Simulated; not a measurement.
# CdO2, a composed functional: a self-consistent calculation at fixed positions

Program: an electronic-structure code (development build), plane waves with its own PAW datasets. The cell is a known structure type with other elements put in, then strained and with its atoms displaced. It was generated, and needn't be a real material.

## Input

Lengths are in Å, energies in eV and positions fractional. Keys for the starting density, mixing and convergence are left out.

```yaml
crystal:
  lattice:
    - [-0.029306, 2.776797, 2.728637]
    - [2.562608, 0.072732, 2.626599]
    - [2.506641, 2.618792, 0.128698]
  atoms:
    - { symbol: Cd, position: [0.050062, 0.978877, 0.019548] }
    - { symbol: O, position: [0.230482, 0.250139, 0.242358] }
    - { symbol: O, position: [0.710665, 0.743374, 0.814986] }
kpoints:
  mp_grid: { grid: [6, 6, 6], shift: [0.0, 0.5, 0.0] }
magnetization:
  spin_polarized: false
scf:
  occupations: { method: fermi_dirac, width: 0.0897 }
  lower_state_search: "off"
hamiltonian:
  pseudopotentials: { kind: paw }
  xc: { exchange: { rpbe: 0.9, slater: 0.1 }, correlation: vwn5 }
basis:
  ecutwfc: 420
```

## Result

- Free energy: -9442.0874 eV per cell, -3147.3625 eV per atom (its zero depends on the PAW datasets)
- Energy extrapolated to zero smearing: -9442.0154 eV per cell
- Valence electrons: 32
- k-points at the start of the run: 108
- Spin: not polarised

Electrons near each atom are the smooth valence density's integral over a sphere (radii in Å: Cd 1.40, O 0.95). The spheres may overlap, only waves up to 11 Å⁻¹ are summed, and the values aren't ionic charges.

| Atom | Electrons |
|---|---|
| Cd 1 | 18.96 |
| O 2 | 5.52 |
| O 3 | 5.50 |

Long-wave Fourier components of the smooth valence density, as its integral over the cell times exp(-iG·r), in electrons:

| h k l | d, Å | Re | Im |
|---|---|---|---|
| 1 0 0 | 3.116 | 12.5 | -4.32 |
| 1 1 1 | 3.071 | 11.7 | -4.09 |
| 0 1 0 | 2.965 | 13.0 | 1.75 |
| 0 0 1 | 2.880 | 14.9 | -1.96 |
| 1 0 1 | 2.653 | 3.17 | -5.26 |
| 1 1 0 | 2.606 | 4.16 | -3.82 |
| 0 1 1 | 2.548 | 4.31 | 1.35 |
| 2 1 1 | 1.946 | 12.9 | -4.07 |
| 1 -1 0 | 1.869 | 13.1 | -2.82 |
| 1 2 1 | 1.833 | 13.4 | -1.19 |
| 1 0 -1 | 1.811 | 12.6 | 0.19 |
| 1 1 2 | 1.808 | 12.1 | -4.10 |
| 0 1 -1 | 1.782 | 12.4 | 2.96 |
| 2 0 1 | 1.645 | 4.69 | -4.92 |

This state isn't known to be the ground state.
